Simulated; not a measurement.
# B, LDA: a self-consistent calculation at fixed positions

Program: an electronic-structure code (development build), plane waves with its own PAW datasets. The cell is a known structure type with other elements put in, at an estimated volume. It was generated, and needn't be a real material.

## Input

Lengths are in Å, energies in eV and positions fractional. Keys for the starting density, mixing and convergence are left out.

```yaml
crystal:
  lattice:
    - [0.0, 1.780187, 1.780187]
    - [1.780187, 0.0, 1.780187]
    - [1.780187, 1.780187, 0.0]
  atoms:
    - { symbol: B, position: [0.0, 0.0, 0.0] }
kpoints:
  mp_grid: { grid: [9, 9, 9], shift: [0.0, 0.0, 0.0] }
magnetization:
  spin_polarized: false
scf:
  occupations: { method: fermi_dirac, width: 0.026 }
  lower_state_search: "off"
hamiltonian:
  pseudopotentials: { kind: paw }
  xc: lda
basis:
  ecutwfc: 420
```

## Result

- Free energy: -146.8859 eV per cell, -146.8859 eV per atom (its zero depends on the PAW datasets)
- Energy extrapolated to zero smearing: -146.8845 eV per cell
- Valence electrons: 3
- k-points at the start of the run: 35
- Spin: not polarised

Electrons near each atom are the smooth valence density's integral over a sphere (radii in Å: B 1.15). The spheres may overlap, only waves up to 11 Å⁻¹ are summed, and the values aren't ionic charges.

| Atom | Electrons |
|---|---|
| B 1 | 2.12 |

Long-wave Fourier components of the smooth valence density, as its integral over the cell times exp(-iG·r), in electrons:

| h k l | d, Å | Re | Im |
|---|---|---|---|
| 0 1 0 | 2.056 | 0.39 | 0.00 |
| 1 0 0 | 2.056 | 0.39 | 0.00 |
| 0 0 1 | 2.056 | 0.39 | 0.00 |
| 1 1 1 | 2.056 | 0.39 | 0.00 |
| 0 1 1 | 1.780 | 0.17 | 0.00 |
| 1 0 1 | 1.780 | 0.17 | 0.00 |
| 1 1 0 | 1.780 | 0.17 | 0.00 |
| 0 2 1 | 1.073 | -0.04 | 0.00 |
| 1 1 -1 | 1.073 | -0.04 | 0.00 |
| 1 -1 1 | 1.073 | -0.04 | 0.00 |
| 1 -1 -1 | 1.073 | -0.04 | 0.00 |
| 2 0 1 | 1.073 | -0.04 | 0.00 |
| 2 2 1 | 1.073 | -0.04 | 0.00 |
| 1 2 0 | 1.073 | -0.04 | 0.00 |

This state isn't known to be the ground state.
